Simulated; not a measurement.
# TiRb2Cl6Br, PBEsol with spin-orbit coupling: a self-consistent calculation at fixed positions

Program: an electronic-structure code (development build), plane waves with its own PAW datasets. The cell is a crystal's, with a point defect. It was generated, and needn't be a real material.

## Input

Lengths are in Å, energies in eV and positions fractional. Keys for the starting density, mixing and convergence are left out.

```yaml
crystal:
  lattice:
    - [0.140697, 4.685916, 5.063457]
    - [5.183531, 0.097789, 5.106366]
    - [5.365979, 4.911272, -0.084659]
  atoms:
    - { symbol: Ti, position: [0.987576, 0.994119, 0.011843] }
    - { symbol: Rb, position: [0.229026, 0.258106, 0.260591] }
    - { symbol: Rb, position: [0.751276, 0.748625, 0.750822] }
    - { symbol: Cl, position: [0.762289, 0.239768, 0.239291] }
    - { symbol: Cl, position: [0.23185, 0.75998, 0.238289] }
    - { symbol: Cl, position: [0.233807, 0.751415, 0.786713] }
    - { symbol: Cl, position: [0.770677, 0.215737, 0.78181] }
    - { symbol: Cl, position: [0.248448, 0.245088, 0.761905] }
    - { symbol: Cl, position: [0.773588, 0.761624, 0.227976] }
    - { symbol: Br, position: [0.422531, 0.47004, 0.466801] }
kpoints:
  mp_grid: { grid: [3, 3, 3], shift: [0.5, 0.5, 0.0] }
magnetization:
  noncollinear: true
  spin_orbit: true
scf:
  occupations: { method: fermi_dirac }
hamiltonian:
  pseudopotentials: { kind: paw_fr }
  xc: pbesol
total_charge: 1
basis:
  ecutwfc: 420
```

## Result

- Free energy: -18026.4295 eV per cell, -1802.6430 eV per atom (its zero depends on the PAW datasets)
- Energy extrapolated to zero smearing: -18026.3884 eV per cell
- Valence electrons: 78
- k-points at the start of the run: 14
- Spin: spinor wavefunctions, with every site's spin moment under 0.01 μB

Electrons near each atom are the smooth valence density's integral over a sphere (radii in Å: Ti 1.40, Rb 1.40, Cl 1.28, Br 1.40). The spheres may overlap, only waves up to 11 Å⁻¹ are summed, and the values aren't ionic charges.

| Atom | Electrons |
|---|---|
| Ti 1 | 11.23 |
| Rb 2 | 7.42 |
| Rb 3 | 7.42 |
| Cl 4 | 6.23 |
| Cl 5 | 6.45 |
| Cl 6 | 6.18 |
| Cl 7 | 6.25 |
| Cl 8 | 6.28 |
| Cl 9 | 6.20 |
| Br 10 | 6.41 |

Long-wave Fourier components of the smooth valence density, as its integral over the cell times exp(-iG·r), in electrons:

| h k l | d, Å | Re | Im |
|---|---|---|---|
| 0 0 1 | 5.984 | 9.03 | -2.01 |
| 1 1 1 | 5.849 | 9.38 | -3.58 |
| 0 1 0 | 5.697 | 7.02 | -0.44 |
| 1 0 0 | 5.625 | 9.62 | -1.62 |
| 0 1 1 | 5.196 | 12.2 | 3.16 |
| 1 1 0 | 5.126 | 11.5 | 5.88 |
| 1 0 1 | 4.741 | 11.6 | 2.34 |
| 1 0 -1 | 3.662 | 13.4 | 3.87 |
| 1 2 1 | 3.637 | 11.3 | 5.18 |
| 1 1 2 | 3.621 | 11.9 | 3.96 |
| 0 1 -1 | 3.526 | 13.6 | 1.21 |
| 2 1 1 | 3.437 | 10.3 | 5.78 |
| 1 -1 0 | 3.394 | 12.7 | 2.55 |
| 0 1 2 | 3.176 | 5.50 | -2.25 |

This state isn't known to be the ground state.
